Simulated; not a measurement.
# Hg2Cd2, r2SCAN: a self-consistent calculation at fixed positions

Program: an electronic-structure code (development build), plane waves with its own PAW datasets. The cell is a known structure type with other elements put in, at an estimated volume. It was generated, and needn't be a real material.

## Input

Lengths are in Å, energies in eV and positions fractional. Keys for the starting density, mixing and convergence are left out.

```yaml
crystal:
  lattice:
    - [2.346594, 4.064417, 0.0]
    - [-2.346594, 4.064417, 0.0]
    - [0.0, 0.0, 7.565919]
  atoms:
    - { symbol: Hg, position: [0.3333, 0.3334, 0.382] }
    - { symbol: Hg, position: [0.6666, 0.6667, 0.882] }
    - { symbol: Cd, position: [0.3333, 0.3334, 0.0] }
    - { symbol: Cd, position: [0.6666, 0.6667, 0.5] }
kpoints:
  mp_grid: { grid: [5, 5, 3], shift: [0.0, 0.0, 0.0] }
magnetization:
  spin_polarized: false
scf:
  occupations: { method: fermi_dirac }
  lower_state_search: "off"
hamiltonian:
  pseudopotentials: { kind: paw }
  xc: r2scan
basis:
  ecutwfc: 500
```

## Result

- Free energy: -44191.0621 eV per cell, -11047.7655 eV per atom (its zero depends on the PAW datasets)
- Energy extrapolated to zero smearing: -44191.0400 eV per cell
- Valence electrons: 80
- k-points at the start of the run: 18
- Spin: not polarised

Electrons near each atom are the smooth valence density's integral over a sphere (radii in Å: Hg 1.40, Cd 1.40). The spheres may overlap, only waves up to 11 Å⁻¹ are summed, and the values aren't ionic charges.

| Atom | Electrons |
|---|---|
| Hg 1 | 18.59 |
| Hg 2 | 18.59 |
| Cd 3 | 18.68 |
| Cd 4 | 18.68 |

Long-wave Fourier components of the smooth valence density, as its integral over the cell times exp(-iG·r), in electrons:

| h k l | d, Å | Re | Im |
|---|---|---|---|
| 0 1 0 | 4.064 | -31.1 | 0.01 |
| 1 0 0 | 4.064 | -31.1 | -0.01 |
| 1 1 0 | 4.064 | -31.0 | 0.00 |
| 0 0 2 | 3.783 | 33.2 | 29.2 |
| 0 1 1 | 3.580 | -16.6 | -7.67 |
| 0 1 -1 | 3.580 | 16.6 | -7.68 |
| 1 0 1 | 3.580 | -16.6 | -7.68 |
| 1 0 -1 | 3.580 | 16.6 | -7.67 |
| 1 1 1 | 3.580 | 16.6 | 7.67 |
| 1 1 -1 | 3.580 | -16.6 | 7.67 |
| 0 1 2 | 2.769 | -13.8 | -11.6 |
| 0 1 -2 | 2.769 | -13.7 | 11.6 |
| 1 0 2 | 2.769 | -13.7 | -11.6 |
| 1 0 -2 | 2.769 | -13.8 | 11.6 |

This state isn't known to be the ground state.
